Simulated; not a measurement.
# Ru4BaSb2, r2SCAN: a self-consistent calculation at fixed positions

Program: an electronic-structure code (development build), plane waves with its own PAW datasets. The cell is a known structure type with other elements put in, at an estimated volume. It was generated, and needn't be a real material.

## Input

Lengths are in Å, energies in eV and positions fractional. Keys for the starting density, mixing and convergence are left out.

```yaml
crystal:
  lattice:
    - [2.191396, 3.795608, 0.0]
    - [-2.191396, 3.795608, 0.0]
    - [0.0, -2.530406, 8.445033]
  atoms:
    - { symbol: Ru, position: [0.1438, 0.1438, 0.4314] }
    - { symbol: Ru, position: [0.8562, 0.8562, 0.5686] }
    - { symbol: Ru, position: [0.4423, 0.4423, 0.3269] }
    - { symbol: Ru, position: [0.5577, 0.5577, 0.6731] }
    - { symbol: Ba, position: [0.0, 0.0, 0.0] }
    - { symbol: Sb, position: [0.2436, 0.2436, 0.7308] }
    - { symbol: Sb, position: [0.7564, 0.7564, 0.2692] }
kpoints:
  mp_grid: { grid: [5, 5, 2], shift: [0.5, 0.5, 0.0] }
magnetization:
  spin_polarized: false
scf:
  occupations: { method: fermi_dirac }
  lower_state_search: "off"
hamiltonian:
  pseudopotentials: { kind: paw }
  xc: r2scan
basis:
  ecutwfc: 500
```

## Result

- Free energy: -42525.2396 eV per cell, -6075.0342 eV per atom (its zero depends on the PAW datasets)
- Energy extrapolated to zero smearing: -42525.0644 eV per cell
- Valence electrons: 104
- k-points at the start of the run: 18
- Spin: not polarised

Electrons near each atom are the smooth valence density's integral over a sphere (radii in Å: Ru 1.40, Ba 1.40, Sb 1.40). The spheres may overlap, only waves up to 11 Å⁻¹ are summed, and the values aren't ionic charges.

| Atom | Electrons |
|---|---|
| Ru 1 | 15.29 |
| Ru 2 | 15.29 |
| Ru 3 | 15.32 |
| Ru 4 | 15.32 |
| Ba 5 | 7.41 |
| Sb 6 | 13.53 |
| Sb 7 | 13.53 |

Long-wave Fourier components of the smooth valence density, as its integral over the cell times exp(-iG·r), in electrons:

| h k l | d, Å | Re | Im |
|---|---|---|---|
| 0 0 1 | 8.445 | -35.8 | 0.00 |
| 0 0 2 | 4.223 | -14.3 | 0.00 |
| 1 1 -1 | 3.754 | -1.67 | 0.00 |
| 0 1 0 | 3.754 | -1.67 | 0.00 |
| 1 0 0 | 3.754 | -1.67 | 0.00 |
| 1 1 0 | 3.636 | -4.18 | 0.00 |
| 0 1 -1 | 3.636 | -4.18 | 0.00 |
| 1 0 -1 | 3.636 | -4.18 | 0.00 |
| 1 1 -2 | 3.256 | 6.56 | 0.00 |
| 0 1 1 | 3.256 | 6.56 | 0.00 |
| 1 0 1 | 3.256 | 6.56 | 0.00 |
| 1 1 1 | 3.038 | 8.05 | 0.00 |
| 0 1 -2 | 3.038 | 8.05 | 0.00 |
| 1 0 -2 | 3.038 | 8.05 | 0.00 |

This state isn't known to be the ground state.
